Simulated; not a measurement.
# In4O6, PBE: a self-consistent calculation at fixed positions

Program: an electronic-structure code (development build), plane waves with its own PAW datasets. The cell is strained, with displaced atoms. It was generated, and needn't be a real material.

## Input

Lengths are in Å, energies in eV and positions fractional. Keys for the starting density, mixing and convergence are left out.

```yaml
crystal:
  lattice:
    - [2.749923, 4.882809, 0.214041]
    - [-2.769142, 4.893906, 0.20348]
    - [0.015716, -3.046419, 4.662084]
  atoms:
    - { symbol: In, position: [0.368101, 0.364164, 0.080726] }
    - { symbol: In, position: [0.148244, 0.13753, 0.437454] }
    - { symbol: In, position: [0.63944, 0.643257, 0.923161] }
    - { symbol: In, position: [0.820988, 0.850997, 0.553134] }
    - { symbol: O, position: [0.54007, 0.956144, 0.768168] }
    - { symbol: O, position: [0.238657, 0.55731, 0.755056] }
    - { symbol: O, position: [0.943921, 0.224328, 0.732169] }
    - { symbol: O, position: [0.464384, 0.044517, 0.253892] }
    - { symbol: O, position: [0.748356, 0.458591, 0.247764] }
    - { symbol: O, position: [0.061356, 0.717513, 0.251484] }
kpoints:
  mp_grid: { grid: [4, 4, 4], shift: [0.0, 0.0, 0.0] }
magnetization:
  spin_polarized: false
scf:
  occupations: { method: tetrahedron }
  lower_state_search: "off"
hamiltonian:
  pseudopotentials: { kind: paw }
  xc: pbe
basis:
  ecutwfc: 420
```

## Result

- Free energy: -25795.5972 eV per cell, -2579.5597 eV per atom (its zero depends on the PAW datasets)
- Valence electrons: 88
- k-points at the start of the run: 36
- Spin: not polarised

Electrons near each atom are the smooth valence density's integral over a sphere (radii in Å: In 1.40, O 0.95). The spheres may overlap, only waves up to 11 Å⁻¹ are summed, and the values aren't ionic charges.

| Atom | Electrons |
|---|---|
| In 1 | 11.71 |
| In 2 | 11.51 |
| In 3 | 11.63 |
| In 4 | 11.71 |
| O 5 | 5.75 |
| O 6 | 5.65 |
| O 7 | 5.64 |
| O 8 | 5.72 |
| O 9 | 5.69 |
| O 10 | 5.68 |

Long-wave Fourier components of the smooth valence density, as its integral over the cell times exp(-iG·r), in electrons:

| h k l | d, Å | Re | Im |
|---|---|---|---|
| 0 0 1 | 4.788 | -1.01 | -0.81 |
| 0 1 0 | 4.617 | -0.51 | 1.19 |
| 1 0 0 | 4.612 | -2.86 | 1.25 |
| 1 1 -1 | 4.498 | 0.18 | 0.45 |
| 1 1 0 | 4.206 | -13.6 | 0.04 |
| 0 1 -1 | 3.927 | -13.1 | -1.23 |
| 1 0 -1 | 3.905 | -12.4 | -0.81 |
| 1 0 1 | 2.940 | -22.6 | -0.62 |
| 0 1 1 | 2.933 | -22.6 | 2.07 |
| 1 2 -1 | 2.805 | 15.7 | 0.70 |
| 2 1 -1 | 2.795 | 17.7 | 1.15 |
| 1 1 -2 | 2.778 | -20.7 | 0.30 |
| 1 -1 0 | 2.760 | 14.4 | 1.29 |
| 1 1 1 | 2.575 | 3.74 | 1.45 |

This state isn't known to be the ground state.
